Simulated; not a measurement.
# N8Ta4, a composed functional: a self-consistent calculation at fixed positions

Program: an electronic-structure code (development build), plane waves with its own PAW datasets. The cell is a known structure type with other elements put in, then strained and with its atoms displaced. It was generated, and needn't be a real material.

## Input

Lengths are in Å, energies in eV and positions fractional. Keys for the starting density, mixing and convergence are left out.

```yaml
crystal:
  lattice:
    - [0.006056, 4.000573, -0.003383]
    - [6.650861, -1.990181, 0.019783]
    - [2.044589, 0.008712, -6.579151]
  atoms:
    - { symbol: "N", position: [0.13008, 0.266244, 0.794634] }
    - { symbol: "N", position: [0.869756, 0.728746, 0.216642] }
    - { symbol: "N", position: [0.354833, 0.71258, 0.504267] }
    - { symbol: "N", position: [0.643496, 0.283476, 0.494528] }
    - { symbol: Ta, position: [0.5986, 0.205089, 0.788302] }
    - { symbol: Ta, position: [0.400969, 0.79469, 0.201184] }
    - { symbol: Ta, position: [0.310052, 0.627558, 0.809378] }
    - { symbol: Ta, position: [0.686443, 0.381822, 0.1893] }
    - { symbol: "N", position: [0.758648, 0.512251, 0.853216] }
    - { symbol: "N", position: [0.238702, 0.489979, 0.144731] }
    - { symbol: "N", position: [0.455985, 0.892855, 0.862438] }
    - { symbol: "N", position: [0.564357, 0.102638, 0.139442] }
kpoints:
  mp_grid: { grid: [5, 3, 3], shift: [0.5, 0.0, 0.0] }
magnetization:
  spin_polarized: false
scf:
  occupations: { method: gaussian, width: 0.0145 }
  lower_state_search: "off"
hamiltonian:
  pseudopotentials: { kind: paw }
  xc: { exchange: { pbe: 0.44, b88: 0.56 }, correlation: lyp }
basis:
  ecutwfc: 420
```

## Result

- Free energy: -42846.2180 eV per cell, -3570.5182 eV per atom (its zero depends on the PAW datasets)
- Energy extrapolated to zero smearing: -42846.2175 eV per cell
- Valence electrons: 92
- k-points at the start of the run: 23
- Spin: not polarised

Electrons near each atom are the smooth valence density's integral over a sphere (radii in Å: N 1.02, Ta 1.40). The spheres may overlap, only waves up to 11 Å⁻¹ are summed, and the values aren't ionic charges.

| Atom | Electrons |
|---|---|
| N 1 | 4.81 |
| N 2 | 4.84 |
| N 3 | 4.77 |
| N 4 | 4.83 |
| Ta 5 | 11.72 |
| Ta 6 | 11.73 |
| Ta 7 | 11.59 |
| Ta 8 | 11.48 |
| N 9 | 4.98 |
| N 10 | 5.02 |
| N 11 | 5.08 |
| N 12 | 4.98 |

Long-wave Fourier components of the smooth valence density, as its integral over the cell times exp(-iG·r), in electrons:

| h k l | d, Å | Re | Im |
|---|---|---|---|
| 0 0 1 | 6.585 | 18.5 | 0.11 |
| 0 1 0 | 6.359 | -14.4 | 0.58 |
| 0 1 1 | 5.444 | 6.30 | 1.02 |
| 0 1 -1 | 4.021 | -10.4 | 0.11 |
| 1 0 0 | 3.819 | -25.8 | 0.39 |
| 1 -1 0 | 3.814 | -26.2 | 0.33 |
| 1 0 1 | 3.441 | 2.11 | -0.37 |
| 1 -1 -1 | 3.432 | 1.59 | 1.05 |
| 0 1 2 | 3.354 | 3.28 | -0.04 |
| 0 0 2 | 3.292 | -24.8 | -0.37 |
| 0 2 1 | 3.264 | 21.4 | -0.54 |
| 1 -1 1 | 3.183 | -8.62 | 0.41 |
| 1 0 -1 | 3.182 | -8.90 | 0.01 |
| 0 2 0 | 3.180 | -15.6 | -0.46 |

This state isn't known to be the ground state.
